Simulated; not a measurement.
# S2PtRb2, a composed functional: a self-consistent calculation at fixed positions

Program: an electronic-structure code (development build), plane waves with its own PAW datasets. The cell is strained, with displaced atoms. It was generated, and needn't be a real material.

## Input

Lengths are in Å, energies in eV and positions fractional. Keys for the starting density, mixing and convergence are left out.

```yaml
crystal:
  lattice:
    - [-0.00079, -0.001556, 3.601354]
    - [4.876957, -3.634, 1.801173]
    - [4.859097, 3.608888, -1.803314]
  atoms:
    - { symbol: S, position: [0.691272, 0.819581, 0.179469] }
    - { symbol: S, position: [0.271828, 0.238184, 0.827685] }
    - { symbol: Pt, position: [0.023753, 0.997149, 0.005547] }
    - { symbol: Rb, position: [0.475318, 0.702725, 0.6804] }
    - { symbol: Rb, position: [0.493589, 0.323074, 0.31143] }
kpoints:
  mp_grid: { grid: [3, 2, 2], shift: [0, 0, 0] }
magnetization:
  spin_polarized: false
scf:
  occupations: { method: cold, width: 0.2875 }
hamiltonian:
  pseudopotentials: { kind: paw }
  xc:
    exchange: hjs_pbesol
    correlation: pbesol
    exx: { coeff: 0.198, omega: 0.259 }
basis:
  ecutwfc: 420
```

## Result

The hybrid ran on the mesh above. Its free energy and density were then corrected to a 6×3×3 mesh, by adding the change that a PBEsol run showed between the two meshes.

- Free energy: -20657.1046 eV per cell, -4131.4209 eV per atom (its zero depends on the PAW datasets)
- Valence electrons: 48
- k-points at the start of the run: 8
- Spin: not polarised

Electrons near each atom are the smooth valence density's integral over a sphere (radii in Å: S 1.32, Pt 1.40, Rb 1.40). The spheres may overlap, only waves up to 11 Å⁻¹ are summed, and the values aren't ionic charges.

| Atom | Electrons |
|---|---|
| S 1 | 5.74 |
| S 2 | 5.49 |
| Pt 3 | 17.45 |
| Rb 4 | 7.48 |
| Rb 5 | 7.49 |

Long-wave Fourier components of the smooth valence density, as the integral over the cell of the density times exp(-iG·r), in electrons:

| h k l | d, Å | Re | Im |
|---|---|---|---|
| 0 1 0 | 5.825 | 12.8 | 0.25 |
| 0 0 1 | 5.796 | 14.4 | -0.78 |
| 0 1 1 | 4.868 | 14.3 | -1.51 |
| 0 1 -1 | 3.621 | 17.5 | 0.41 |
| 1 0 -1 | 3.378 | 8.99 | -2.05 |
| 1 1 0 | 3.377 | 9.50 | -1.07 |
| 1 1 -1 | 3.226 | -0.15 | -0.92 |
| 1 0 0 | 3.224 | 1.07 | -2.76 |
| 0 2 1 | 2.967 | 18.2 | -1.11 |
| 0 1 2 | 2.956 | 21.0 | -1.49 |
| 0 2 0 | 2.912 | 0.66 | 2.88 |
| 0 0 2 | 2.898 | 2.07 | -0.88 |
| 1 2 0 | 2.691 | 13.7 | -1.17 |
| 1 -1 -1 | 2.691 | 14.8 | -0.50 |

This state isn't known to be the ground state.
